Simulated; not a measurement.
# Pt4Sb4, r2SCANh: a self-consistent calculation at fixed positions

Program: an electronic-structure code (development build), plane waves with its own PAW datasets. The cell is strained, with displaced atoms. It was generated, and needn't be a real material.

## Input

Lengths are in Å, energies in eV and positions fractional. Keys for the starting density, mixing and convergence are left out.

```yaml
crystal:
  lattice:
    - [6.435684, 3.676492, 0.07904]
    - [-2.038171, 3.491062, 0.019251]
    - [0.039608, 0.052321, 5.710202]
  atoms:
    - { symbol: Pt, position: [5.7e-05, 0.003259, 0.021517] }
    - { symbol: Pt, position: [0.518877, 0.500723, 0.947262] }
    - { symbol: Pt, position: [0.013627, 0.090264, 0.48638] }
    - { symbol: Pt, position: [0.52024, 0.491069, 0.494172] }
    - { symbol: Sb, position: [0.155946, 0.457995, 0.2466] }
    - { symbol: Sb, position: [0.687297, 0.018727, 0.249057] }
    - { symbol: Sb, position: [0.340617, 0.017612, 0.770221] }
    - { symbol: Sb, position: [0.838148, 0.486682, 0.688937] }
kpoints:
  mp_grid: { grid: [2, 3, 2], shift: [0, 0, 0] }
magnetization:
  spin_polarized: false
scf:
  occupations: { method: fermi_dirac }
hamiltonian:
  pseudopotentials: { kind: paw }
  xc: r2scanh
basis:
  ecutwfc: 500
```

## Result

The hybrid ran on the mesh above. Its free energy and density were then corrected to a 3×5×3 mesh, by adding the change that an r2SCAN run showed between the two meshes.

- Free energy: -76138.6665 eV per cell, -9517.3333 eV per atom (its zero depends on the PAW datasets)
- Valence electrons: 132
- k-points at the start of the run: 8
- Spin: not polarised

Electrons near each atom are the smooth valence density's integral over a sphere (radii in Å: Pt 1.40, Sb 1.40). The spheres may overlap, only waves up to 11 Å⁻¹ are summed, and the values aren't ionic charges.

| Atom | Electrons |
|---|---|
| Pt 1 | 17.14 |
| Pt 2 | 17.13 |
| Pt 3 | 17.52 |
| Pt 4 | 17.14 |
| Sb 5 | 13.41 |
| Sb 6 | 13.11 |
| Sb 7 | 13.11 |
| Sb 8 | 13.27 |

Long-wave Fourier components of the smooth valence density, as its integral over the cell times exp(-iG·r), in electrons:

| h k l | d, Å | Re | Im |
|---|---|---|---|
| 1 0 0 | 7.410 | 2.32 | 3.98 |
| 0 0 1 | 5.709 | -3.66 | 0.05 |
| 1 0 1 | 4.570 | -1.20 | -13.8 |
| 1 0 -1 | 4.477 | -3.17 | 5.73 |
| 0 1 0 | 4.042 | -1.86 | -14.5 |
| 2 0 0 | 3.705 | 30.3 | -6.73 |
| 1 -1 0 | 3.563 | 29.7 | 3.59 |
| 1 1 0 | 3.534 | 26.0 | -10.8 |
| 0 1 1 | 3.314 | 4.58 | 1.38 |
| 0 1 -1 | 3.284 | 9.41 | 12.5 |
| 2 0 1 | 3.139 | -29.7 | 3.08 |
| 2 0 -1 | 3.078 | 30.1 | -2.92 |
| 1 1 1 | 3.030 | 30.7 | 9.00 |
| 1 -1 1 | 3.025 | 33.6 | -2.93 |

This state isn't known to be the ground state.
